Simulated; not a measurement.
# Ti2Ge2Cl2, a composed functional: a self-consistent calculation at fixed positions

Program: an electronic-structure code (development build), plane waves with its own PAW datasets. The cell is a known structure type with other elements put in, at an estimated volume. It was generated, and needn't be a real material.

## Input

Lengths are in Å, energies in eV and positions fractional. Keys for the starting density, mixing and convergence are left out.

```yaml
crystal:
  lattice:
    - [3.634672, 0.0, 0.0]
    - [0.0, 3.634672, 0.0]
    - [0.0, 0.0, 8.063883]
  atoms:
    - { symbol: Ti, position: [0.25, 0.25, 0.24875] }
    - { symbol: Ti, position: [0.75, 0.75, 0.75125] }
    - { symbol: Ge, position: [0.75, 0.25, 0.0] }
    - { symbol: Ge, position: [0.25, 0.75, 0.0] }
    - { symbol: Cl, position: [0.25, 0.25, 0.61556] }
    - { symbol: Cl, position: [0.75, 0.75, 0.38444] }
kpoints:
  mp_grid: { grid: [3, 3, 2], shift: [0, 0, 0] }
magnetization:
  spin_polarized: false
scf:
  occupations: { method: gaussian, width: 0.1665 }
hamiltonian:
  pseudopotentials: { kind: paw }
  xc:
    exchange: pbe
    correlation: pbe
    exx: { coeff: 0.179, omega: 0.163 }
basis:
  ecutwfc: 420
```

## Result

The hybrid ran on the mesh above. Its free energy and density were then corrected to a 5×5×3 mesh, by adding the change that a PBE run showed between the two meshes.

- Free energy: -15753.2517 eV per cell, -2625.5420 eV per atom (its zero depends on the PAW datasets)
- Valence electrons: 66
- k-points at the start of the run: 6
- Spin: not polarised

Electrons near each atom are the smooth valence density's integral over a sphere (radii in Å: Ti 1.40, Ge 1.40, Cl 1.28). The spheres may overlap, only waves up to 11 Å⁻¹ are summed, and the values aren't ionic charges.

| Atom | Electrons |
|---|---|
| Ti 1 | 10.66 |
| Ti 2 | 10.66 |
| Ge 3 | 13.31 |
| Ge 4 | 13.31 |
| Cl 5 | 6.26 |
| Cl 6 | 6.26 |

Long-wave Fourier components of the smooth valence density, as its integral over the cell times exp(-iG·r), in electrons:

| h k l | d, Å | Re | Im |
|---|---|---|---|
| 0 0 1 | 8.064 | 17.1 | 0.00 |
| 0 0 2 | 4.032 | 5.95 | 0.00 |
| 0 1 1 | 3.314 | -10.4 | 0.00 |
| 0 1 -1 | 3.314 | 10.4 | 0.00 |
| 1 0 1 | 3.314 | -10.4 | 0.00 |
| 1 0 -1 | 3.314 | 10.4 | 0.00 |
| 0 1 2 | 2.700 | -6.34 | 0.00 |
| 0 1 -2 | 2.700 | 6.34 | 0.00 |
| 1 0 2 | 2.700 | -6.34 | 0.00 |
| 1 0 -2 | 2.700 | 6.34 | 0.00 |
| 0 0 3 | 2.688 | 20.6 | 0.00 |
| 1 1 0 | 2.570 | -0.49 | 0.00 |
| 1 -1 0 | 2.570 | 0.49 | 0.00 |
| 1 1 1 | 2.449 | 20.6 | 0.00 |

This state isn't known to be the ground state.
